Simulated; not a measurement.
# Au5Ga6Sc, a composed functional: a self-consistent calculation at fixed positions

Program: an electronic-structure code (development build), plane waves with its own PAW datasets. The cell is a crystal's, with a point defect. It was generated, and needn't be a real material.

## Input

Lengths are in Å, energies in eV and positions fractional. Keys for the starting density, mixing and convergence are left out.

```yaml
crystal:
  lattice:
    - [0.032316, -0.069962, 5.43158]
    - [4.604866, -4.689107, 2.803137]
    - [4.447659, 4.566855, -2.748743]
  atoms:
    - { symbol: Au, position: [0.504259, 0.760552, 0.751366] }
    - { symbol: Au, position: [0.496064, 0.24924, 0.227539] }
    - { symbol: Ga, position: [0.348606, 0.162058, 0.834443] }
    - { symbol: Ga, position: [0.695, 0.834447, 0.185331] }
    - { symbol: Ga, position: [0.993937, 0.3316, 0.326989] }
    - { symbol: Ga, position: [0.992655, 0.669724, 0.665769] }
    - { symbol: Sc, position: [0.00831, 0.994089, 0.992064] }
    - { symbol: Ga, position: [0.342559, 0.656157, 0.346531] }
    - { symbol: Ga, position: [0.650538, 0.352266, 0.659414] }
    - { symbol: Au, position: [0.490726, 0.997349, 0.496075] }
    - { symbol: Au, position: [0.012229, 0.995514, 0.501192] }
    - { symbol: Au, position: [0.991255, 0.486853, 0.995302] }
kpoints:
  mp_grid: { grid: [4, 3, 3], shift: [0.5, 0.5, 0.5] }
magnetization:
  spin_polarized: false
scf:
  occupations: { method: fermi_dirac, width: 0.1044 }
  lower_state_search: "off"
hamiltonian:
  pseudopotentials: { kind: paw }
  xc: { exchange: { rpw86: 0.75, rpbe: 0.25 }, correlation: pbesol }
basis:
  ecutwfc: 420
```

## Result

- Free energy: -91175.1287 eV per cell, -7597.9274 eV per atom (its zero depends on the PAW datasets)
- Energy extrapolated to zero smearing: -91175.0314 eV per cell
- Valence electrons: 184
- k-points at the start of the run: 18
- Spin: not polarised

Electrons near each atom are the smooth valence density's integral over a sphere (radii in Å: Au 1.40, Ga 1.40, Sc 1.40). The spheres may overlap, only waves up to 11 Å⁻¹ are summed, and the values aren't ionic charges.

| Atom | Electrons |
|---|---|
| Au 1 | 18.11 |
| Au 2 | 18.02 |
| Ga 3 | 12.10 |
| Ga 4 | 12.06 |
| Ga 5 | 11.90 |
| Ga 6 | 11.91 |
| Sc 7 | 9.41 |
| Ga 8 | 11.97 |
| Ga 9 | 11.93 |
| Au 10 | 18.08 |
| Au 11 | 18.11 |
| Au 12 | 17.98 |

Long-wave Fourier components of the smooth valence density, as its integral over the cell times exp(-iG·r), in electrons:

| h k l | d, Å | Re | Im |
|---|---|---|---|
| 0 1 0 | 6.533 | 14.7 | 0.22 |
| 0 0 1 | 6.360 | -18.8 | 0.17 |
| 1 1 -1 | 4.727 | -39.0 | 3.08 |
| 1 1 0 | 4.680 | -19.2 | -1.83 |
| 1 0 -1 | 4.633 | 11.6 | 3.51 |
| 1 0 0 | 4.622 | -7.65 | 0.41 |
| 0 1 -1 | 4.591 | -4.71 | -5.67 |
| 0 1 1 | 4.525 | -35.6 | -5.28 |
| 1 2 -1 | 3.338 | 11.9 | 2.81 |
| 1 2 0 | 3.308 | 12.5 | 1.19 |
| 1 1 -2 | 3.274 | -14.0 | -2.34 |
| 0 2 0 | 3.267 | -5.93 | 5.45 |
| 1 -1 0 | 3.248 | -12.1 | -4.27 |
| 1 -1 -1 | 3.240 | -12.0 | 0.19 |

This state isn't known to be the ground state.
